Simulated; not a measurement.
# Cd2P2Yb, PBE: a self-consistent calculation at fixed positions

Program: an electronic-structure code (development build), plane waves with its own PAW datasets. The cell is a known structure type with other elements put in, then strained and with its atoms displaced. It was generated, and needn't be a real material.

## Input

Lengths are in Å, energies in eV and positions fractional. Keys for the starting density, mixing and convergence are left out.

```yaml
crystal:
  lattice:
    - [2.13334, 3.717197, 0.007791]
    - [-2.174919, 3.741203, 0.008505]
    - [-0.001194, 0.015724, 7.068874]
  atoms:
    - { symbol: Cd, position: [0.304323, 0.398109, 0.658822] }
    - { symbol: Cd, position: [0.718746, 0.674015, 0.345802] }
    - { symbol: P, position: [0.362734, 0.29829, 0.278389] }
    - { symbol: P, position: [0.61874, 0.729646, 0.730653] }
    - { symbol: Yb, position: [0.988038, 0.018968, 0.989184] }
kpoints:
  mp_grid: { grid: [5, 5, 3], shift: [0.5, 0.0, 0.5] }
magnetization:
  spin_polarized: false
scf:
  occupations: { method: methfessel_paxton, width: 0.0435 }
  lower_state_search: "off"
hamiltonian:
  pseudopotentials: { kind: paw }
  xc: pbe
basis:
  ecutwfc: 420
```

## Result

- Free energy: -31817.4534 eV per cell, -6363.4907 eV per atom (its zero depends on the PAW datasets)
- Energy extrapolated to zero smearing: -31817.4534 eV per cell
- Valence electrons: 74
- k-points at the start of the run: 38
- Spin: not polarised

Electrons near each atom are the smooth valence density's integral over a sphere (radii in Å: Cd 1.40, P 1.39, Yb 1.40). The spheres may overlap, only waves up to 11 Å⁻¹ are summed, and the values aren't ionic charges.

| Atom | Electrons |
|---|---|
| Cd 1 | 18.90 |
| Cd 2 | 18.92 |
| P 3 | 4.62 |
| P 4 | 4.61 |
| Yb 5 | 21.99 |

Long-wave Fourier components of the smooth valence density, as its integral over the cell times exp(-iG·r), in electrons:

| h k l | d, Å | Re | Im |
|---|---|---|---|
| 0 0 1 | 7.069 | 0.32 | 1.82 |
| 0 1 0 | 3.749 | -2.11 | 2.34 |
| 1 1 0 | 3.729 | -1.00 | 4.31 |
| 1 0 0 | 3.712 | 6.52 | 1.73 |
| 0 0 2 | 3.534 | 1.65 | 3.06 |
| 0 1 1 | 3.315 | 40.7 | -7.18 |
| 0 1 -1 | 3.308 | 13.8 | -1.83 |
| 1 1 1 | 3.304 | 11.1 | 3.50 |
| 1 1 -1 | 3.292 | 41.3 | -9.93 |
| 1 0 1 | 3.289 | 41.4 | 0.05 |
| 1 0 -1 | 3.284 | 2.20 | 1.51 |
| 0 1 2 | 2.575 | 5.56 | 2.85 |
| 1 1 2 | 2.571 | 37.8 | -6.25 |
| 0 1 -2 | 2.568 | 36.7 | -8.27 |

This state isn't known to be the ground state.
